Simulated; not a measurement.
# K2Cu2Zr2S6, r2SCAN: a self-consistent calculation at fixed positions

Program: an electronic-structure code (development build), plane waves with its own PAW datasets. The cell is a known structure type with other elements put in, at an estimated volume. It was generated, and needn't be a real material.

## Input

Lengths are in Å, energies in eV and positions fractional. Keys for the starting density, mixing and convergence are left out.

```yaml
crystal:
  lattice:
    - [3.710938, 0.0, 0.0]
    - [1.855469, -6.994074, 0.0]
    - [0.0, 0.0, -9.750072]
  atoms:
    - { symbol: K, position: [0.7447, 0.5106, 0.75] }
    - { symbol: K, position: [0.2553, 0.4894, 0.25] }
    - { symbol: Cu, position: [0.4613, 0.0774, 0.75] }
    - { symbol: Cu, position: [0.5387, 0.9226, 0.25] }
    - { symbol: Zr, position: [0.0, 0.0, 0.0] }
    - { symbol: Zr, position: [0.0, 0.0, 0.5] }
    - { symbol: S, position: [0.063, 0.874, 0.75] }
    - { symbol: S, position: [0.937, 0.126, 0.25] }
    - { symbol: S, position: [0.378, 0.244, 0.9515] }
    - { symbol: S, position: [0.622, 0.756, 0.4515] }
    - { symbol: S, position: [0.622, 0.756, 0.0485] }
    - { symbol: S, position: [0.378, 0.244, 0.5485] }
kpoints:
  mp_grid: { grid: [5, 3, 2], shift: [0.5, 0.5, 0.5] }
magnetization:
  spin_polarized: false
scf:
  occupations: { method: cold, width: 0.0413 }
  lower_state_search: "off"
hamiltonian:
  pseudopotentials: { kind: paw }
  xc: r2scan
basis:
  ecutwfc: 500
```

## Result

- Free energy: -30190.2779 eV per cell, -2515.8565 eV per atom (its zero depends on the PAW datasets)
- Energy extrapolated to zero smearing: -30190.2779 eV per cell
- Valence electrons: 116
- k-points at the start of the run: 8
- Spin: not polarised

Electrons near each atom are the smooth valence density's integral over a sphere (radii in Å: K 1.40, Cu 1.40, Zr 1.40, S 1.32). The spheres may overlap, only waves up to 11 Å⁻¹ are summed, and the values aren't ionic charges.

| Atom | Electrons |
|---|---|
| K 1 | 7.83 |
| K 2 | 7.83 |
| Cu 3 | 18.90 |
| Cu 4 | 18.90 |
| Zr 5 | 9.99 |
| Zr 6 | 9.99 |
| S 7 | 5.53 |
| S 8 | 5.53 |
| S 9 | 5.48 |
| S 10 | 5.48 |
| S 11 | 5.48 |
| S 12 | 5.48 |

Long-wave Fourier components of the smooth valence density, as its integral over the cell times exp(-iG·r), in electrons:

| h k l | d, Å | Re | Im |
|---|---|---|---|
| 0 1 0 | 6.994 | 44.6 | 0.00 |
| 0 1 1 | 5.683 | 14.3 | 0.00 |
| 0 1 -1 | 5.683 | -14.3 | 0.00 |
| 0 0 2 | 4.875 | -24.5 | 0.00 |
| 0 1 2 | 3.999 | -5.90 | 0.00 |
| 0 1 -2 | 3.999 | -5.90 | 0.00 |
| 1 0 0 | 3.587 | -20.4 | 0.00 |
| 1 1 0 | 3.587 | -20.4 | 0.00 |
| 0 2 0 | 3.497 | 28.9 | 0.00 |
| 1 0 1 | 3.366 | 1.37 | 0.00 |
| 1 0 -1 | 3.366 | -1.37 | 0.00 |
| 1 1 1 | 3.366 | -1.37 | 0.00 |
| 1 1 -1 | 3.366 | 1.37 | 0.00 |
| 0 2 1 | 3.292 | 20.6 | 0.00 |

This state isn't known to be the ground state.
